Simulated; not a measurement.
# F6Rb3Y, r2SCAN: a self-consistent calculation at fixed positions

Program: an electronic-structure code (development build), plane waves with its own PAW datasets. The cell is strained, with displaced atoms. It was generated, and needn't be a real material.

## Input

Lengths are in Å, energies in eV and positions fractional. Keys for the starting density, mixing and convergence are left out.

```yaml
crystal:
  lattice:
    - [0.005134, 6.653257, 0.002736]
    - [6.640491, 0.005134, 0.004898]
    - [3.319298, 3.327232, -4.771074]
  atoms:
    - { symbol: F, position: [0.21754, 0.202047, 0.583935] }
    - { symbol: F, position: [0.792025, 0.788263, 0.416848] }
    - { symbol: Rb, position: [0.748509, 0.240452, 0.505255] }
    - { symbol: Rb, position: [0.249722, 0.752327, 0.49612] }
    - { symbol: Rb, position: [0.502435, 0.505004, 0.995186] }
    - { symbol: F, position: [0.987922, 0.287667, 0.004459] }
    - { symbol: F, position: [0.305881, 0.007971, 0.99291] }
    - { symbol: F, position: [0.00281, 0.707027, 0.005198] }
    - { symbol: F, position: [0.7111, 0.998181, 0.007109] }
    - { symbol: "Y", position: [0.006694, 0.006873, 0.991113] }
kpoints:
  mp_grid: { grid: [4, 4, 4], shift: [0.0, 0.0, 0.0] }
magnetization:
  spin_polarized: false
scf:
  occupations: { method: fermi_dirac, width: 0.012 }
  lower_state_search: "off"
hamiltonian:
  pseudopotentials: { kind: paw }
  xc: r2scan
basis:
  ecutwfc: 500
```

## Result

- Free energy: -18566.7997 eV per cell, -1856.6800 eV per atom (its zero depends on the PAW datasets)
- Energy extrapolated to zero smearing: -18566.7997 eV per cell
- Valence electrons: 80
- k-points at the start of the run: 36
- Spin: not polarised

Electrons near each atom are the smooth valence density's integral over a sphere (radii in Å: F 0.96, Rb 1.40, Y 1.40). The spheres may overlap, only waves up to 11 Å⁻¹ are summed, and the values aren't ionic charges.

| Atom | Electrons |
|---|---|
| F 1 | 6.80 |
| F 2 | 6.78 |
| Rb 3 | 7.47 |
| Rb 4 | 7.47 |
| Rb 5 | 7.44 |
| F 6 | 6.83 |
| F 7 | 6.80 |
| F 8 | 6.81 |
| F 9 | 6.83 |
| Y 10 | 10.31 |

Long-wave Fourier components of the smooth valence density, as its integral over the cell times exp(-iG·r), in electrons:

| h k l | d, Å | Re | Im |
|---|---|---|---|
| 1 0 0 | 5.461 | 14.1 | 0.28 |
| 1 0 1 | 5.457 | 15.2 | 0.01 |
| 0 1 0 | 5.456 | 15.7 | -0.31 |
| 0 1 1 | 5.448 | 14.9 | -0.02 |
| 0 0 1 | 4.775 | 16.4 | 0.29 |
| 1 1 1 | 4.704 | 8.09 | -0.43 |
| 1 -1 0 | 4.696 | 7.04 | -0.42 |
| 1 1 0 | 3.354 | 3.63 | -0.30 |
| 1 -1 1 | 3.349 | 4.07 | 1.12 |
| 1 1 2 | 3.348 | 4.94 | 0.69 |
| 1 -1 -1 | 3.348 | 2.70 | 0.06 |
| 2 0 1 | 3.327 | 33.7 | 0.55 |
| 0 2 1 | 3.320 | 33.4 | 0.25 |
| 1 0 -1 | 2.872 | 1.13 | 0.70 |

This state isn't known to be the ground state.
